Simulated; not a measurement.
# Ni2Al4O8, a composed functional: a self-consistent calculation at fixed positions

Program: an electronic-structure code (development build), plane waves with its own PAW datasets. The cell is a known structure type with other elements put in, at an estimated volume. It was generated, and needn't be a real material.

## Input

Lengths are in Å, energies in eV and positions fractional. Keys for the starting density, mixing and convergence are left out.

```yaml
crystal:
  lattice:
    - [0.0, 3.92676105, 3.92676105]
    - [3.92676105, 0.0, 3.92676105]
    - [3.92676105, 3.92676105, 0.0]
  atoms:
    - { symbol: Ni, position: [0.125, 0.125, 0.125] }
    - { symbol: Ni, position: [0.875, 0.875, 0.875] }
    - { symbol: Al, position: [0.5, 0.5, 0.5] }
    - { symbol: Al, position: [0.0, 0.5, 0.5] }
    - { symbol: Al, position: [0.5, 0.5, 0.0] }
    - { symbol: Al, position: [0.5, 0.0, 0.5] }
    - { symbol: O, position: [0.2643, 0.2643, 0.2643] }
    - { symbol: O, position: [0.2929, 0.7357, 0.7357] }
    - { symbol: O, position: [0.2643, 0.2643, 0.7071] }
    - { symbol: O, position: [0.7357, 0.2929, 0.7357] }
    - { symbol: O, position: [0.7071, 0.2643, 0.2643] }
    - { symbol: O, position: [0.7357, 0.7357, 0.7357] }
    - { symbol: O, position: [0.2643, 0.7071, 0.2643] }
    - { symbol: O, position: [0.7357, 0.7357, 0.2929] }
kpoints:
  mp_grid: { grid: [4, 4, 4], shift: [0.0, 0.0, 0.0] }
magnetization:
  spin_polarized: false
scf:
  occupations: { method: fermi_dirac }
  lower_state_search: "off"
hamiltonian:
  pseudopotentials: { kind: paw }
  xc:
    exchange: { pbe: { weight: 1.0, kappa: 0.714, mu: 0.1905 } }
    correlation: { pbe: { weight: 1.0, beta: 0.066 } }
basis:
  ecutwfc: 420
```

## Result

- Free energy: -18314.4624 eV per cell, -1308.1759 eV per atom (its zero depends on the PAW datasets)
- Energy extrapolated to zero smearing: -18314.2560 eV per cell
- Valence electrons: 96
- k-points at the start of the run: 8
- Spin: not polarised

Electrons near each atom are the smooth valence density's integral over a sphere (radii in Å: Ni 1.38, Al 1.40, O 0.95). The spheres may overlap, only waves up to 11 Å⁻¹ are summed, and the values aren't ionic charges.

| Atom | Electrons |
|---|---|
| Ni 1 | 18.24 |
| Ni 2 | 18.24 |
| Al 3 | 4.58 |
| Al 4 | 4.58 |
| Al 5 | 4.58 |
| Al 6 | 4.58 |
| O 7 | 5.92 |
| O 8 | 5.92 |
| O 9 | 5.92 |
| O 10 | 5.92 |
| O 11 | 5.92 |
| O 12 | 5.92 |
| O 13 | 5.92 |
| O 14 | 5.92 |

Long-wave Fourier components of the smooth valence density, as its integral over the cell times exp(-iG·r), in electrons:

| h k l | d, Å | Re | Im |
|---|---|---|---|
| 0 0 1 | 4.534 | 13.5 | 0.00 |
| 0 1 0 | 4.534 | 13.5 | 0.00 |
| 1 0 0 | 4.534 | 13.5 | 0.00 |
| 1 1 1 | 4.534 | -13.5 | 0.00 |
| 0 1 -1 | 2.777 | 27.1 | 0.00 |
| 1 0 -1 | 2.777 | 27.1 | 0.00 |
| 1 1 2 | 2.777 | -27.1 | 0.00 |
| 1 2 1 | 2.777 | -27.1 | 0.00 |
| 1 -1 0 | 2.777 | 27.1 | 0.00 |
| 2 1 1 | 2.777 | -27.1 | 0.00 |
| 0 1 2 | 2.368 | -15.5 | 0.00 |
| 0 2 1 | 2.368 | -15.5 | 0.00 |
| 1 0 2 | 2.368 | -15.5 | 0.00 |
| 1 1 -1 | 2.368 | 15.5 | 0.00 |

This state isn't known to be the ground state.
